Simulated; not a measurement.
# Y2O4Cu2, PBEsol: a self-consistent calculation at fixed positions

Program: an electronic-structure code (development build), plane waves with its own PAW datasets. The cell is strained, with displaced atoms. It was generated, and needn't be a real material.

## Input

Lengths are in Å, energies in eV and positions fractional. Keys for the starting density, mixing and convergence are left out.

```yaml
crystal:
  lattice:
    - [1.750693, 3.054517, 0.015762]
    - [-1.811783, 3.089788, -0.004796]
    - [0.066244, 0.020401, 11.549789]
  atoms:
    - { symbol: "Y", position: [0.046637, 0.989835, 0.014464] }
    - { symbol: "Y", position: [0.965398, 0.971021, 0.501447] }
    - { symbol: O, position: [0.342496, 0.293542, 0.107072] }
    - { symbol: O, position: [0.638472, 0.651741, 0.603259] }
    - { symbol: O, position: [0.290284, 0.358623, 0.386194] }
    - { symbol: O, position: [0.689728, 0.722656, 0.919234] }
    - { symbol: Cu, position: [0.304739, 0.346999, 0.246198], spin: 1, spin_axis: [-0.09032, 0.09356, -0.99151] }
    - { symbol: Cu, position: [0.696791, 0.721599, 0.736525], spin: 1, spin_axis: [0.55723, -0.24674, 0.79285] }
kpoints:
  mp_grid: { grid: [6, 6, 2], shift: [0.0, 0.5, 0.5] }
magnetization:
  noncollinear: true
  spin_orbit: false
scf:
  occupations: { method: fermi_dirac }
hamiltonian:
  pseudopotentials: { kind: paw }
  xc: pbesol
basis:
  ecutwfc: 420
```

## Result

- Free energy: -23017.2410 eV per cell, -2877.1551 eV per atom (its zero depends on the PAW datasets)
- Energy extrapolated to zero smearing: -23017.2409 eV per cell
- Valence electrons: 84
- k-points at the start of the run: 36
- Spin: spinor wavefunctions, with every site's spin moment under 0.01 μB

Electrons near each atom are the smooth valence density's integral over a sphere (radii in Å: Y 1.40, O 0.95, Cu 1.40). The spheres may overlap, only waves up to 11 Å⁻¹ are summed, and the values aren't ionic charges.

| Atom | Electrons |
|---|---|
| Y 1 | 9.03 |
| Y 2 | 8.88 |
| O 3 | 5.89 |
| O 4 | 5.85 |
| O 5 | 5.80 |
| O 6 | 5.64 |
| Cu 7 | 20.43 |
| Cu 8 | 19.39 |

Long-wave Fourier components of the smooth valence density, as the integral over the cell of the density times exp(-iG·r), in electrons:

| h k l | d, Å | Re | Im |
|---|---|---|---|
| 0 0 1 | 11.549 | -0.50 | -2.04 |
| 0 0 2 | 5.775 | -11.2 | -5.97 |
| 0 0 3 | 3.850 | 5.38 | -0.15 |
| 0 1 0 | 3.108 | -7.86 | 4.05 |
| 1 1 0 | 3.072 | -21.9 | 5.95 |
| 1 0 0 | 3.055 | -7.66 | -0.85 |
| 0 1 -1 | 3.008 | 38.2 | -7.91 |
| 0 1 1 | 2.995 | -32.7 | 4.05 |
| 1 1 1 | 2.971 | 25.2 | -4.53 |
| 1 1 -1 | 2.966 | -28.5 | 2.58 |
| 1 0 1 | 2.962 | -36.6 | -3.39 |
| 1 0 -1 | 2.945 | 36.3 | -2.29 |
| 0 0 4 | 2.887 | 23.7 | 5.15 |
| 0 1 -2 | 2.746 | 17.2 | 0.78 |

This state isn't known to be the ground state.
